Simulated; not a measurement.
# Tb2H4S4Nb2Na2, PBE: a self-consistent calculation at fixed positions

Program: an electronic-structure code (development build), plane waves with its own PAW datasets. The cell is a stack of two films. It was generated, and needn't be a real material.

## Input

Lengths are in Å, energies in eV and positions fractional. Keys for the starting density, mixing and convergence are left out.

```yaml
crystal:
  lattice:
    - [3.482379, 0.013636, 0.005127]
    - [1.729379, -3.106467, 0.029935]
    - [0.029839, -0.183944, 20.881753]
  atoms:
    - { symbol: Tb, position: [0.734235, 0.632961, 0.143268] }
    - { symbol: Tb, position: [0.086405, 0.951951, 0.302939] }
    - { symbol: H, position: [0.744878, 0.648943, 0.019398] }
    - { symbol: H, position: [0.056078, 0.980441, 0.180809] }
    - { symbol: H, position: [0.435774, 0.233256, 0.104142] }
    - { symbol: H, position: [0.773587, 0.584641, 0.265634] }
    - { symbol: S, position: [0.125639, 0.431748, 0.398595] }
    - { symbol: S, position: [0.394687, 0.799573, 0.720111] }
    - { symbol: S, position: [0.100509, 0.425676, 0.532119] }
    - { symbol: S, position: [0.399799, 0.807013, 0.849475] }
    - { symbol: Nb, position: [0.78253, 0.119935, 0.462457] }
    - { symbol: Nb, position: [0.716681, 0.160072, 0.780594] }
    - { symbol: Na, position: [0.75083, 0.153224, 0.941554] }
    - { symbol: Na, position: [0.762717, 0.129248, 0.624078] }
kpoints:
  mp_grid: { grid: [6, 6, 1], shift: [0.5, 0.5, 0.5] }
magnetization:
  spin_polarized: false
scf:
  occupations: { method: fermi_dirac }
  lower_state_search: "off"
hamiltonian:
  pseudopotentials: { kind: paw }
  xc: pbe
basis:
  ecutwfc: 420
```

## Result

- Free energy: -35636.9298 eV per cell, -2545.4950 eV per atom (its zero depends on the PAW datasets)
- Energy extrapolated to zero smearing: -35636.1666 eV per cell
- Valence electrons: 110
- k-points at the start of the run: 18
- Spin: not polarised

Electrons near each atom are the smooth valence density's integral over a sphere (radii in Å: Tb 1.40, H 0.66, S 1.32, Nb 1.40, Na 1.40). The spheres may overlap, only waves up to 11 Å⁻¹ are summed, and the values aren't ionic charges.

| Atom | Electrons |
|---|---|
| Tb 1 | 16.89 |
| Tb 2 | 17.02 |
| H 3 | 0.58 |
| H 4 | 0.70 |
| H 5 | 0.69 |
| H 6 | 0.69 |
| S 7 | 5.74 |
| S 8 | 5.69 |
| S 9 | 5.54 |
| S 10 | 5.54 |
| Nb 11 | 11.57 |
| Nb 12 | 11.60 |
| Na 13 | 8.28 |
| Na 14 | 8.37 |

Long-wave Fourier components of the smooth valence density, as its integral over the cell times exp(-iG·r), in electrons:

| h k l | d, Å | Re | Im |
|---|---|---|---|
| 0 0 1 | 20.879 | -8.52 | -7.75 |
| 0 0 2 | 10.440 | -12.7 | 5.49 |
| 0 0 3 | 6.960 | -11.0 | -6.31 |
| 0 0 4 | 5.220 | -4.14 | -0.24 |
| 0 0 5 | 4.176 | -10.9 | 15.4 |
| 0 0 6 | 3.480 | 7.36 | 39.2 |
| 0 1 0 | 3.113 | 17.4 | -5.66 |
| 0 1 1 | 3.087 | 7.45 | 14.6 |
| 0 1 -1 | 3.071 | -23.0 | 4.08 |
| 1 0 0 | 3.049 | 9.33 | 26.7 |
| 1 1 0 | 3.029 | 20.5 | 0.94 |
| 1 0 -1 | 3.020 | -4.66 | 23.1 |
| 1 0 1 | 3.015 | -17.1 | -6.49 |
| 1 1 1 | 3.003 | -20.2 | -1.86 |

This state isn't known to be the ground state.
